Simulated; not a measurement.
# Ta4Ni4Si4, a composed functional: a self-consistent calculation at fixed positions

Program: an electronic-structure code (development build), plane waves with its own PAW datasets. The cell is a known structure type with other elements put in, then strained and with its atoms displaced. It was generated, and needn't be a real material.

## Input

Lengths are in Å, energies in eV and positions fractional. Keys for the starting density, mixing and convergence are left out.

```yaml
crystal:
  lattice:
    - [6.013175, 0.006581, 0.004032]
    - [0.004144, 3.788315, -0.015043]
    - [0.004719, -0.027963, 7.060936]
  atoms:
    - { symbol: Ta, position: [0.961763, 0.238482, 0.178742] }
    - { symbol: Ta, position: [0.482455, 0.705875, 0.669703] }
    - { symbol: Ta, position: [0.474461, 0.234998, 0.357988] }
    - { symbol: Ta, position: [0.031784, 0.777528, 0.850408] }
    - { symbol: Ni, position: [0.177456, 0.276025, 0.572807] }
    - { symbol: Ni, position: [0.308878, 0.71599, 0.087221] }
    - { symbol: Ni, position: [0.678709, 0.283567, 0.934465] }
    - { symbol: Ni, position: [0.838002, 0.75444, 0.405076] }
    - { symbol: Si, position: [0.735297, 0.256671, 0.607349] }
    - { symbol: Si, position: [0.714703, 0.746685, 0.112531] }
    - { symbol: Si, position: [0.27248, 0.223105, 0.892063] }
    - { symbol: Si, position: [0.213558, 0.741792, 0.380978] }
kpoints:
  mp_grid: { grid: [3, 5, 3], shift: [0.0, 0.0, 0.5] }
magnetization:
  spin_polarized: false
scf:
  occupations: { method: fermi_dirac, width: 0.0146 }
  lower_state_search: "off"
hamiltonian:
  pseudopotentials: { kind: paw }
  xc: { exchange: { pbe: 0.5, rpw86: 0.5 }, correlation: lyp }
basis:
  ecutwfc: 420
```

## Result

- Free energy: -65809.4636 eV per cell, -5484.1220 eV per atom (its zero depends on the PAW datasets)
- Energy extrapolated to zero smearing: -65809.4602 eV per cell
- Valence electrons: 140
- k-points at the start of the run: 23
- Spin: not polarised

Electrons near each atom are the smooth valence density's integral over a sphere (radii in Å: Ta 1.40, Ni 1.38, Si 1.40). The spheres may overlap, only waves up to 11 Å⁻¹ are summed, and the values aren't ionic charges.

| Atom | Electrons |
|---|---|
| Ta 1 | 11.51 |
| Ta 2 | 11.51 |
| Ta 3 | 11.58 |
| Ta 4 | 11.47 |
| Ni 5 | 18.33 |
| Ni 6 | 18.37 |
| Ni 7 | 18.29 |
| Ni 8 | 18.28 |
| Si 9 | 4.10 |
| Si 10 | 4.27 |
| Si 11 | 4.24 |
| Si 12 | 4.38 |

Long-wave Fourier components of the smooth valence density, as its integral over the cell times exp(-iG·r), in electrons:

| h k l | d, Å | Re | Im |
|---|---|---|---|
| 0 0 1 | 7.061 | -0.15 | -4.32 |
| 1 0 0 | 6.013 | 1.84 | -3.77 |
| 1 0 1 | 4.581 | -1.42 | -0.30 |
| 1 0 -1 | 4.575 | -8.81 | 6.72 |
| 0 1 0 | 3.788 | -7.73 | -0.16 |
| 0 0 2 | 3.530 | 19.2 | 2.15 |
| 0 1 -1 | 3.349 | -8.24 | 4.82 |
| 0 1 1 | 3.327 | 4.84 | -0.17 |
| 1 1 0 | 3.208 | 8.14 | 5.03 |
| 1 -1 0 | 3.202 | 1.01 | -0.57 |
| 1 0 2 | 3.046 | -34.7 | 2.34 |
| 1 0 -2 | 3.043 | 32.3 | -3.34 |
| 2 0 0 | 3.007 | -13.0 | 3.05 |
| 1 1 -1 | 2.928 | 39.9 | -4.67 |

This state isn't known to be the ground state.
